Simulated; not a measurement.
# MoHg, r2SCAN: a self-consistent calculation at fixed positions

Program: an electronic-structure code (development build), plane waves with its own PAW datasets. The cell is a known structure type with other elements put in, at an estimated volume. It was generated, and needn't be a real material.

## Input

Lengths are in Å, energies in eV and positions fractional. Keys for the starting density, mixing and convergence are left out.

```yaml
crystal:
  lattice:
    - [3.450361, 0.0, 0.0]
    - [0.0, 3.450361, 0.0]
    - [0.0, 0.0, 3.450361]
  atoms:
    - { symbol: Mo, position: [0.5, 0.5, 0.5] }
    - { symbol: Hg, position: [0.0, 0.0, 0.0] }
kpoints:
  mp_grid: { grid: [5, 5, 5], shift: [0.5, 0.5, 0.5] }
magnetization:
  spin_polarized: false
scf:
  occupations: { method: fermi_dirac }
  lower_state_search: "off"
hamiltonian:
  pseudopotentials: { kind: paw }
  xc: r2scan
basis:
  ecutwfc: 500
```

## Result

- Free energy: -18793.3001 eV per cell, -9396.6501 eV per atom (its zero depends on the PAW datasets)
- Energy extrapolated to zero smearing: -18793.2633 eV per cell
- Valence electrons: 34
- k-points at the start of the run: 10
- Spin: not polarised

Electrons near each atom are the smooth valence density's integral over a sphere (radii in Å: Mo 1.40, Hg 1.40). The spheres may overlap, only waves up to 11 Å⁻¹ are summed, and the values aren't ionic charges.

| Atom | Electrons |
|---|---|
| Mo 1 | 12.21 |
| Hg 2 | 18.70 |

Long-wave Fourier components of the smooth valence density, as its integral over the cell times exp(-iG·r), in electrons:

| h k l | d, Å | Re | Im |
|---|---|---|---|
| 0 0 1 | 3.450 | 5.16 | 0.00 |
| 0 1 0 | 3.450 | 5.16 | 0.00 |
| 1 0 0 | 3.450 | 5.16 | 0.00 |
| 0 1 1 | 2.440 | 16.1 | 0.00 |
| 0 1 -1 | 2.440 | 16.1 | 0.00 |
| 1 0 1 | 2.440 | 16.1 | 0.00 |
| 1 0 -1 | 2.440 | 16.1 | 0.00 |
| 1 1 0 | 2.440 | 16.1 | 0.00 |
| 1 -1 0 | 2.440 | 16.1 | 0.00 |
| 1 1 1 | 1.992 | 3.36 | 0.00 |
| 1 1 -1 | 1.992 | 3.36 | 0.00 |
| 1 -1 1 | 1.992 | 3.36 | 0.00 |
| 1 -1 -1 | 1.992 | 3.36 | 0.00 |
| 0 0 2 | 1.725 | 9.26 | 0.00 |

This state isn't known to be the ground state.
